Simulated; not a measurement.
# As2Fe2Li2, PBEsol: a self-consistent calculation at fixed positions

Program: an electronic-structure code (development build), plane waves with its own PAW datasets. The cell is strained, with displaced atoms. It was generated, and needn't be a real material.

## Input

Lengths are in Å, energies in eV and positions fractional. Keys for the starting density, mixing and convergence are left out.

```yaml
crystal:
  lattice:
    - [3.675829, 0.00603, 0.013509]
    - [0.00603, 3.753394, -0.06263]
    - [0.022643, -0.104973, 6.237535]
  atoms:
    - { symbol: As, position: [0.266188, 0.270036, 0.221563] }
    - { symbol: As, position: [0.702579, 0.707515, 0.77677] }
    - { symbol: Fe, position: [0.725919, 0.224163, 0.967985] }
    - { symbol: Fe, position: [0.268887, 0.72894, 0.967717] }
    - { symbol: Li, position: [0.277979, 0.288937, 0.672786] }
    - { symbol: Li, position: [0.725339, 0.753339, 0.326137] }
kpoints:
  mp_grid: { grid: [5, 5, 3], shift: [0.0, 0.5, 0.0] }
magnetization:
  spin_polarized: false
scf:
  occupations: { method: fermi_dirac }
  lower_state_search: "off"
hamiltonian:
  pseudopotentials: { kind: paw }
  xc: pbesol
basis:
  ecutwfc: 420
```

## Result

- Free energy: -18931.2310 eV per cell, -3155.2052 eV per atom (its zero depends on the PAW datasets)
- Energy extrapolated to zero smearing: -18931.1678 eV per cell
- Valence electrons: 68
- k-points at the start of the run: 38
- Spin: not polarised

Electrons near each atom are the smooth valence density's integral over a sphere (radii in Å: As 1.40, Fe 1.40, Li 1.40). The spheres may overlap, only waves up to 11 Å⁻¹ are summed, and the values aren't ionic charges.

| Atom | Electrons |
|---|---|
| As 1 | 14.30 |
| As 2 | 15.06 |
| Fe 3 | 16.35 |
| Fe 4 | 16.54 |
| Li 5 | 3.09 |
| Li 6 | 2.76 |

Long-wave Fourier components of the smooth valence density, as its integral over the cell times exp(-iG·r), in electrons:

| h k l | d, Å | Re | Im |
|---|---|---|---|
| 0 0 1 | 6.235 | 31.1 | 5.94 |
| 0 1 0 | 3.752 | -4.59 | -0.20 |
| 1 0 0 | 3.676 | -8.65 | -0.50 |
| 0 1 -1 | 3.263 | 16.9 | 1.76 |
| 1 0 1 | 3.177 | -20.2 | -2.88 |
| 0 1 1 | 3.168 | -16.9 | -1.93 |
| 1 0 -1 | 3.156 | 13.0 | 2.47 |
| 0 0 2 | 3.117 | -0.10 | 9.03 |
| 1 1 0 | 2.630 | 0.67 | 1.03 |
| 1 -1 0 | 2.621 | 0.97 | 3.69 |
| 1 -1 1 | 2.441 | -18.2 | -1.43 |
| 1 1 -1 | 2.439 | 12.8 | -2.61 |
| 0 1 -2 | 2.438 | 12.0 | 0.05 |
| 1 1 1 | 2.408 | 22.6 | 7.56 |

This state isn't known to be the ground state.
